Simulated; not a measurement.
# NaFeZr2F11, r2SCAN: a self-consistent calculation at fixed positions

Program: an electronic-structure code (development build), plane waves with its own PAW datasets. The cell is disordered. It was generated, and needn't be a real material.

## Input

Lengths are in Å, energies in eV and positions fractional. Keys for the starting density, mixing and convergence are left out.

```yaml
crystal:
  lattice:
    - [6.122793, 0.190177, -0.671124]
    - [0.066263, 5.580694, 0.516922]
    - [0.241794, -1.251727, 6.747888]
  atoms:
    - { symbol: Na, position: [0.202019, 0.247349, 0.334395] }
    - { symbol: Fe, position: [0.426907, 0.030637, 0.726496] }
    - { symbol: Zr, position: [0.92134, 0.877696, 0.627059] }
    - { symbol: Zr, position: [0.880329, 0.703505, 0.11267] }
    - { symbol: F, position: [0.690456, 0.226179, 0.998865] }
    - { symbol: F, position: [0.174901, 0.998011, 0.97796] }
    - { symbol: F, position: [0.506181, 0.55066, 0.250693] }
    - { symbol: F, position: [0.324365, 0.700685, 0.052472] }
    - { symbol: F, position: [0.266901, 0.530734, 0.733586] }
    - { symbol: F, position: [0.412369, 0.385737, 0.958722] }
    - { symbol: F, position: [0.303373, 0.776782, 0.362115] }
    - { symbol: F, position: [0.497073, 0.980637, 0.091234] }
    - { symbol: F, position: [0.685695, 0.22447, 0.277474] }
    - { symbol: F, position: [0.116069, 0.30075, 0.864558] }
    - { symbol: F, position: [0.807415, 0.378122, 0.788713] }
kpoints:
  mp_grid: { grid: [3, 3, 3], shift: [0.0, 0.0, 0.5] }
magnetization:
  spin_polarized: false
scf:
  occupations: { method: fermi_dirac }
  lower_state_search: "off"
hamiltonian:
  pseudopotentials: { kind: paw }
  xc: r2scan
basis:
  ecutwfc: 500
```

## Result

- Free energy: -23241.0251 eV per cell, -1549.4017 eV per atom (its zero depends on the PAW datasets)
- Energy extrapolated to zero smearing: -23240.7772 eV per cell
- Valence electrons: 126
- k-points at the start of the run: 14
- Spin: not polarised

Electrons near each atom are the smooth valence density's integral over a sphere (radii in Å: Na 1.40, Fe 1.40, Zr 1.40, F 0.96). The spheres may overlap, only waves up to 11 Å⁻¹ are summed, and the values aren't ionic charges.

| Atom | Electrons |
|---|---|
| Na 1 | 8.10 |
| Fe 2 | 14.66 |
| Zr 3 | 9.43 |
| Zr 4 | 9.31 |
| F 5 | 6.54 |
| F 6 | 6.60 |
| F 7 | 6.55 |
| F 8 | 6.52 |
| F 9 | 6.58 |
| F 10 | 6.51 |
| F 11 | 6.57 |
| F 12 | 6.56 |
| F 13 | 6.55 |
| F 14 | 6.56 |
| F 15 | 6.59 |

Long-wave Fourier components of the smooth valence density, as its integral over the cell times exp(-iG·r), in electrons:

| h k l | d, Å | Re | Im |
|---|---|---|---|
| 0 0 1 | 6.820 | 25.8 | 4.84 |
| 1 0 0 | 6.142 | -15.0 | -17.1 |
| 0 1 0 | 5.580 | 7.72 | -6.64 |
| 1 0 -1 | 4.744 | -12.4 | -6.37 |
| 0 1 -1 | 4.519 | -12.8 | -13.3 |
| 1 0 1 | 4.402 | -1.62 | 6.20 |
| 1 1 0 | 4.184 | 1.77 | 2.46 |
| 0 1 1 | 4.143 | 4.39 | 1.04 |
| 1 -1 0 | 4.079 | -10.1 | -7.24 |
| 1 1 -1 | 3.769 | 3.72 | 11.5 |
| 1 -1 1 | 3.523 | -3.10 | -10.2 |
| 1 -1 -1 | 3.478 | -7.86 | 1.72 |
| 0 0 2 | 3.410 | -14.9 | 0.73 |
| 1 1 1 | 3.393 | 0.29 | -13.7 |

This state isn't known to be the ground state.
